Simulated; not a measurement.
# RuLuNaBeH3, PBEsol: a self-consistent calculation at fixed positions

Program: an electronic-structure code (development build), plane waves with its own PAW datasets. The cell is a stack of two films. It was generated, and needn't be a real material.

## Input

Lengths are in Å, energies in eV and positions fractional. Keys for the starting density, mixing and convergence are left out.

```yaml
crystal:
  lattice:
    - [3.333698, -0.020182, 0.009463]
    - [0.020182, -3.239606, 0.120318]
    - [0.021064, -0.267831, 7.457336]
  atoms:
    - { symbol: Ru, position: [0.978283, 0.077343, 0.348722] }
    - { symbol: Lu, position: [0.46627, 0.607042, 0.132838] }
    - { symbol: Na, position: [0.382228, 0.572206, 0.653307] }
    - { symbol: Be, position: [0.90853, 0.08878, 0.877689] }
    - { symbol: H, position: [0.867883, 0.562569, 0.865606] }
    - { symbol: H, position: [0.372342, 0.082105, 0.870691] }
    - { symbol: H, position: [0.916331, 0.091684, 0.652405] }
kpoints:
  mp_grid: { grid: [5, 6, 3], shift: [0.0, 0.0, 0.5] }
magnetization:
  spin_polarized: false
scf:
  occupations: { method: fermi_dirac }
  lower_state_search: "off"
hamiltonian:
  pseudopotentials: { kind: paw }
  xc: pbesol
basis:
  ecutwfc: 420
```

## Result

- Free energy: -22040.7068 eV per cell, -3148.6724 eV per atom (its zero depends on the PAW datasets)
- Energy extrapolated to zero smearing: -22040.6604 eV per cell
- Valence electrons: 55
- k-points at the start of the run: 46
- Spin: not polarised

Electrons near each atom are the smooth valence density's integral over a sphere (radii in Å: Ru 1.40, Lu 1.40, Na 1.40, Be 1.31, H 0.66). The spheres may overlap, only waves up to 11 Å⁻¹ are summed, and the values aren't ionic charges.

| Atom | Electrons |
|---|---|
| Ru 1 | 14.94 |
| Lu 2 | 23.08 |
| Na 3 | 8.45 |
| Be 4 | 2.15 |
| H 5 | 0.69 |
| H 6 | 0.68 |
| H 7 | 0.63 |

Long-wave Fourier components of the smooth valence density, as its integral over the cell times exp(-iG·r), in electrons:

| h k l | d, Å | Re | Im |
|---|---|---|---|
| 0 0 1 | 7.442 | 4.09 | -19.0 |
| 0 0 2 | 3.721 | -8.64 | -13.5 |
| 1 0 0 | 3.333 | -11.2 | -6.28 |
| 0 1 0 | 3.233 | -9.95 | 8.51 |
| 1 0 1 | 3.048 | -12.6 | 0.82 |
| 0 1 1 | 3.048 | -8.13 | 6.97 |
| 1 0 -1 | 3.037 | -15.7 | -2.02 |
| 0 1 -1 | 2.889 | -12.6 | 8.92 |
| 0 1 2 | 2.534 | 16.1 | 23.1 |
| 1 0 2 | 2.489 | -7.73 | 27.4 |
| 0 0 3 | 2.481 | 0.69 | -8.68 |
| 1 0 -2 | 2.477 | 8.06 | -24.7 |
| 0 1 -2 | 2.357 | -13.9 | -22.6 |
| 1 1 0 | 2.335 | 25.1 | -7.74 |

This state isn't known to be the ground state.
